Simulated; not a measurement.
# CSm3In, PBE: a self-consistent calculation at fixed positions

Program: an electronic-structure code (development build), plane waves with its own PAW datasets. The cell is a known structure type with other elements put in, then strained and with its atoms displaced. It was generated, and needn't be a real material.

## Input

Lengths are in Å, energies in eV and positions fractional. Keys for the starting density, mixing and convergence are left out.

```yaml
crystal:
  lattice:
    - [4.863445, -7.1e-05, 0.000214]
    - [-7.1e-05, 4.86492, 0.000169]
    - [0.000214, 0.000169, 4.863393]
  atoms:
    - { symbol: C, position: [0.533112, 0.487714, 0.472271] }
    - { symbol: Sm, position: [0.478509, 0.468377, 0.977464], spin: 5.0 }
    - { symbol: Sm, position: [0.994109, 0.545428, 0.523358], spin: 5.0 }
    - { symbol: Sm, position: [0.466614, 0.046257, 0.460335], spin: 5.0 }
    - { symbol: In, position: [0.04323, 0.027947, 0.961648] }
kpoints:
  mp_grid: { grid: [4, 4, 4], shift: [0.5, 0.5, 0.5] }
magnetization:
  spin_polarized: true
scf:
  occupations: { method: fermi_dirac, width: 0.0478 }
hamiltonian:
  pseudopotentials: { kind: paw }
  xc: pbe
basis:
  ecutwfc: 420
```

## Result

- Free energy: -30582.1019 eV per cell, -6116.4204 eV per atom (its zero depends on the PAW datasets)
- Energy extrapolated to zero smearing: -30582.0325 eV per cell
- Valence electrons: 65
- k-points at the start of the run: 32
- Spin: collinear
- Total spin moment of the cell: about 16.6 μB

Electrons near each atom are the smooth valence density's integral over a sphere (radii in Å: C 1.06, Sm 1.40, In 1.40). The spheres may overlap, only waves up to 11 Å⁻¹ are summed, and the values aren't ionic charges. The spin moments are the program's own, from other spheres that don't overlap.

| Atom | Electrons | Spin moment, μB |
|---|---|---|
| C 1 | 3.84 | -0.33 |
| Sm 2 | 13.92 | 5.27 |
| Sm 3 | 13.92 | 5.18 |
| Sm 4 | 14.00 | 5.10 |
| In 5 | 11.59 | -0.01 |

Long-wave Fourier components of the smooth valence density, as its integral over the cell times exp(-iG·r), in electrons:

| h k l | d, Å | Re | Im |
|---|---|---|---|
| 0 1 0 | 4.865 | -5.27 | -4.62 |
| 1 0 0 | 4.863 | -5.27 | -5.82 |
| 0 0 1 | 4.863 | -5.21 | 2.38 |
| 0 1 1 | 3.440 | 1.06 | -5.67 |
| 1 -1 0 | 3.439 | 3.06 | -10.1 |
| 1 1 0 | 3.439 | 0.42 | 2.38 |
| 0 1 -1 | 3.439 | 2.09 | -0.56 |
| 1 0 1 | 3.439 | 0.93 | 2.36 |
| 1 0 -1 | 3.439 | 0.37 | -7.36 |
| 1 1 1 | 2.808 | 27.4 | 0.40 |
| 1 -1 1 | 2.808 | 26.8 | 8.91 |
| 1 -1 -1 | 2.808 | 27.8 | 2.75 |
| 1 1 -1 | 2.808 | 27.1 | -5.75 |
| 0 2 0 | 2.433 | 25.4 | -6.54 |

This state isn't known to be the ground state. An open f shell has many self-consistent states, and a run often ends in a higher one.
